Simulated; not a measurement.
# OsF6K, r2SCAN: a self-consistent calculation at fixed positions

Program: an electronic-structure code (development build), plane waves with its own PAW datasets. The cell is a slab in vacuum. It was generated, and needn't be a real material.

## Input

Lengths are in Å, energies in eV and positions fractional. Keys for the starting density, mixing and convergence are left out.

```yaml
crystal:
  lattice:
    - [5.024706, 0.0, 0.0]
    - [-0.677835, 5.017203, 0.0]
    - [0.0, 0.0, 21.37340063]
  atoms:
    - { symbol: Os, position: [0.875968, 0.863886, 0.58171267] }
    - { symbol: F, position: [0.705728, 0.999392, 0.50786968] }
    - { symbol: F, position: [0.62231, 0.638021, 0.60230943] }
    - { symbol: F, position: [0.026193, 0.62447, 0.53284022] }
    - { symbol: F, position: [0.189885, 0.878122, 0.41314984] }
    - { symbol: F, position: [0.180764, 0.084187, 0.55204074] }
    - { symbol: F, position: [0.877615, 0.281251, 0.39769058] }
    - { symbol: K, position: [0.463482, 0.451058, 0.46996572] }
kpoints:
  mp_grid: { grid: [4, 4, 1], shift: [0.5, 0.5, 0.0] }
magnetization:
  spin_polarized: true
scf:
  occupations: { method: gaussian, width: 0.0336 }
hamiltonian:
  pseudopotentials: { kind: paw }
  xc: r2scan
efield:
  axis: 3
  dipole_correction: true
basis:
  ecutwfc: 500
```

## Result

- Free energy: -17789.7629 eV per cell, -2223.7204 eV per atom (its zero depends on the PAW datasets)
- Energy extrapolated to zero smearing: -17789.7629 eV per cell
- Valence electrons: 67
- k-points at the start of the run: 8
- Spin: collinear
- Total spin moment of the cell: about 1.0 μB

Electrons near each atom are the smooth valence density's integral over a sphere (radii in Å: Os 1.40, F 0.96, K 1.40). The spheres may overlap, only waves up to 11 Å⁻¹ are summed, and the values aren't ionic charges. The spin moments are the program's own, from other spheres that don't overlap.

| Atom | Electrons | Spin moment, μB |
|---|---|---|
| Os 1 | 15.96 | 0.79 |
| F 2 | 6.67 | 0.06 |
| F 3 | 6.96 | 0.18 |
| F 4 | 6.75 | 0.03 |
| F 5 | 6.42 | -0.64 |
| F 6 | 6.76 | 0.17 |
| F 7 | 6.41 | -0.68 |
| K 8 | 7.78 | 0.00 |

Long-wave Fourier components of the smooth valence density, as its integral over the cell times exp(-iG·r), in electrons:

| h k l | d, Å | Re | Im |
|---|---|---|---|
| 0 0 1 | 21.373 | -59.9 | 6.29 |
| 0 0 2 | 10.687 | 41.3 | -11.1 |
| 0 0 3 | 7.125 | -17.8 | 13.5 |
| 0 0 4 | 5.343 | -2.84 | -13.5 |
| 0 1 0 | 5.017 | 8.38 | 11.6 |
| 1 0 0 | 4.979 | 11.9 | 9.22 |
| 0 1 1 | 4.884 | -16.8 | -7.87 |
| 0 1 -1 | 4.884 | 1.65 | -12.2 |
| 1 0 1 | 4.850 | -15.9 | -6.63 |
| 1 0 -1 | 4.850 | -4.41 | -8.35 |
| 0 1 2 | 4.542 | 20.2 | 1.61 |
| 0 1 -2 | 4.542 | -9.60 | 10.3 |
| 1 0 2 | 4.513 | 15.0 | 0.39 |
| 1 0 -2 | 4.513 | -3.92 | 5.94 |

This state isn't known to be the ground state.
